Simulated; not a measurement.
# C2Rh4B4Ce2, PBE: a self-consistent calculation at fixed positions

Program: an electronic-structure code (development build), plane waves with its own PAW datasets. The cell is strained, with displaced atoms. It was generated, and needn't be a real material.

## Input

Lengths are in Å, energies in eV and positions fractional. Keys for the starting density, mixing and convergence are left out.

```yaml
crystal:
  lattice:
    - [-0.093865, 7.66905, -0.092813]
    - [3.897148, -0.046933, 0.102341]
    - [1.789611, 1.955237, -5.154452]
  atoms:
    - { symbol: C, position: [0.999318, 0.997676, 0.003544] }
    - { symbol: C, position: [0.505089, 0.994755, 0.002688] }
    - { symbol: Rh, position: [0.375523, 0.257251, 0.503238] }
    - { symbol: Rh, position: [0.873651, 0.254094, 0.493257] }
    - { symbol: Rh, position: [0.126518, 0.742319, 0.50668] }
    - { symbol: Rh, position: [0.621676, 0.735376, 0.511127] }
    - { symbol: B, position: [0.069998, 0.149658, 0.705979] }
    - { symbol: B, position: [0.570586, 0.143726, 0.710438] }
    - { symbol: B, position: [0.424832, 0.84934, 0.300448] }
    - { symbol: B, position: [0.924516, 0.843486, 0.300528] }
    - { symbol: Ce, position: [0.252137, 0.49286, 0.997447] }
    - { symbol: Ce, position: [0.753205, 0.500435, 0.008574] }
kpoints:
  mp_grid: { grid: [3, 5, 4], shift: [0.0, 0.0, 0.5] }
magnetization:
  spin_polarized: false
scf:
  occupations: { method: fermi_dirac }
  lower_state_search: "off"
hamiltonian:
  pseudopotentials: { kind: paw }
  xc: pbe
basis:
  ecutwfc: 420
```

## Result

- Free energy: -39895.6102 eV per cell, -3324.6342 eV per atom (its zero depends on the PAW datasets)
- Energy extrapolated to zero smearing: -39895.4582 eV per cell
- Valence electrons: 112
- k-points at the start of the run: 30
- Spin: not polarised

Electrons near each atom are the smooth valence density's integral over a sphere (radii in Å: C 1.06, Rh 1.40, B 1.15, Ce 1.40). The spheres may overlap, only waves up to 11 Å⁻¹ are summed, and the values aren't ionic charges.

| Atom | Electrons |
|---|---|
| C 1 | 4.08 |
| C 2 | 4.09 |
| Rh 3 | 16.62 |
| Rh 4 | 16.60 |
| Rh 5 | 16.60 |
| Rh 6 | 16.62 |
| B 7 | 3.30 |
| B 8 | 3.37 |
| B 9 | 3.32 |
| B 10 | 3.33 |
| Ce 11 | 9.30 |
| Ce 12 | 9.31 |

Long-wave Fourier components of the smooth valence density, as its integral over the cell times exp(-iG·r), in electrons:

| h k l | d, Å | Re | Im |
|---|---|---|---|
| 1 0 0 | 7.136 | -0.39 | -0.06 |
| 1 0 1 | 5.189 | 1.39 | -0.63 |
| 0 0 1 | 5.176 | -36.7 | 0.92 |
| 0 1 0 | 3.707 | -5.01 | -0.08 |
| 2 0 1 | 3.622 | -0.72 | 0.38 |
| 1 0 -1 | 3.609 | -0.39 | 1.14 |
| 0 1 1 | 3.583 | -1.00 | -0.05 |
| 2 0 0 | 3.568 | -1.80 | 0.39 |
| 1 -1 0 | 3.488 | 0.35 | 0.11 |
| 1 1 1 | 3.373 | -1.86 | -0.30 |
| 1 1 0 | 3.122 | 0.50 | -0.25 |
| 1 -1 -1 | 3.054 | 0.17 | -0.54 |
| 1 0 2 | 2.781 | -0.21 | 1.07 |
| 2 -1 0 | 2.764 | -22.7 | -0.25 |

This state isn't known to be the ground state.
